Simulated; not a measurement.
# MgS, r2SCAN: a self-consistent calculation at fixed positions

Program: an electronic-structure code (development build), plane waves with its own PAW datasets. The cell is a known structure type with other elements put in, then strained and with its atoms displaced. It was generated, and needn't be a real material.

## Input

Lengths are in Å, energies in eV and positions fractional. Keys for the starting density, mixing and convergence are left out.

```yaml
crystal:
  lattice:
    - [0.080371, 2.542484, 2.484484]
    - [2.76921, -0.031009, 2.595863]
    - [2.622192, 2.506846, 0.116009]
  atoms:
    - { symbol: Mg, position: [0.999965, 0.978374, 0.042895] }
    - { symbol: S, position: [0.502245, 0.523543, 0.461882] }
kpoints:
  mp_grid: { grid: [6, 6, 6], shift: [0.0, 0.0, 0.0] }
magnetization:
  spin_polarized: false
scf:
  occupations: { method: gaussian, width: 0.1332 }
  lower_state_search: "off"
hamiltonian:
  pseudopotentials: { kind: paw }
  xc: r2scan
basis:
  ecutwfc: 500
```

## Result

- Free energy: -2835.3320 eV per cell, -1417.6660 eV per atom (its zero depends on the PAW datasets)
- Energy extrapolated to zero smearing: -2835.3320 eV per cell
- Valence electrons: 16
- k-points at the start of the run: 112
- Spin: not polarised

Electrons near each atom are the smooth valence density's integral over a sphere (radii in Å: Mg 1.40, S 1.32). The spheres may overlap, only waves up to 11 Å⁻¹ are summed, and the values aren't ionic charges.

| Atom | Electrons |
|---|---|
| Mg 1 | 9.12 |
| S 2 | 5.58 |

Long-wave Fourier components of the smooth valence density, as its integral over the cell times exp(-iG·r), in electrons:

| h k l | d, Å | Re | Im |
|---|---|---|---|
| 0 1 0 | 3.059 | 4.24 | 1.42 |
| 1 1 1 | 3.013 | 4.26 | -1.18 |
| 1 0 0 | 2.889 | 4.41 | 0.03 |
| 0 0 1 | 2.837 | 4.28 | -2.48 |
| 0 1 1 | 2.647 | 8.74 | -0.71 |
| 1 0 1 | 2.539 | 8.15 | -1.33 |
| 1 1 0 | 2.475 | 8.13 | 0.60 |
| 1 2 1 | 1.893 | 6.12 | -0.03 |
| 1 -1 0 | 1.857 | 5.93 | -0.67 |
| 1 1 2 | 1.809 | 5.35 | -1.99 |
| 2 1 1 | 1.776 | 5.59 | -0.68 |
| 0 1 -1 | 1.769 | 5.16 | 1.97 |
| 1 0 -1 | 1.733 | 5.29 | 1.33 |
| 0 2 1 | 1.633 | 4.89 | 0.06 |

This state isn't known to be the ground state.
